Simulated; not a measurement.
# GeO3, r2SCAN: a self-consistent calculation at fixed positions

Program: an electronic-structure code (development build), plane waves with its own PAW datasets. The system is an isolated atom, molecule or cluster in a periodic box.

## Input

Lengths are in Å, energies in eV and positions fractional. Keys for the starting density, mixing and convergence are left out.

```yaml
crystal:
  lattice:
    - [9.330366, 0.0, 0.0]
    - [0.0, 8.817981, 0.0]
    - [0.0, 0.0, 8.94833]
  atoms:
    - { symbol: Ge, position: [0.474037637, 0.540530673, 0.460263804] }
    - { symbol: O, position: [0.377468598, 0.399402072, 0.482491579] }
    - { symbol: O, position: [0.622531402, 0.470377238, 0.393584069] }
    - { symbol: O, position: [0.510827661, 0.600597928, 0.606415931] }
kpoints:
  mp_grid: { grid: [1, 1, 1], shift: [0.0, 0.0, 0.0] }
magnetization:
  spin_polarized: false
scf:
  occupations: { method: fermi_dirac, width: 0.0122 }
  lower_state_search: "off"
hamiltonian:
  pseudopotentials: { kind: paw }
  xc: r2scan
basis:
  ecutwfc: 500
```

## Result

- Free energy: -5995.4406 eV per cell, -1498.8602 eV per atom (its zero depends on the PAW datasets)
- Energy extrapolated to zero smearing: -5995.4313 eV per cell
- Valence electrons: 32
- k-points at the start of the run: 1
- Spin: not polarised

Electrons near each atom are the smooth valence density's integral over a sphere (radii in Å: Ge 1.40, O 0.95). The spheres may overlap, only waves up to 11 Å⁻¹ are summed, and the values aren't ionic charges.

| Atom | Electrons |
|---|---|
| Ge 1 | 16.91 |
| O 2 | 5.68 |
| O 3 | 5.56 |
| O 4 | 5.86 |

Long-wave Fourier components of the smooth valence density, as its integral over the cell times exp(-iG·r), in electrons:

| h k l | d, Å | Re | Im |
|---|---|---|---|
| 1 0 0 | 9.330 | -27.1 | -1.61 |
| 0 0 1 | 8.948 | -27.6 | -3.68 |
| 0 1 0 | 8.818 | -27.8 | 2.00 |
| 1 0 1 | 6.458 | 24.8 | 4.74 |
| 1 0 -1 | 6.458 | 22.1 | 0.15 |
| 1 1 0 | 6.409 | 22.2 | -2.34 |
| 1 -1 0 | 6.409 | 25.0 | 4.04 |
| 0 1 1 | 6.281 | 21.5 | 2.65 |
| 0 1 -1 | 6.281 | 26.5 | -5.33 |
| 1 1 1 | 5.210 | -18.3 | -2.34 |
| 1 1 -1 | 5.210 | -19.8 | 3.90 |
| 1 -1 1 | 5.210 | -25.5 | -6.38 |
| 1 -1 -1 | 5.210 | -18.5 | -1.81 |
| 2 0 0 | 4.665 | 16.4 | 2.82 |

This state isn't known to be the ground state.
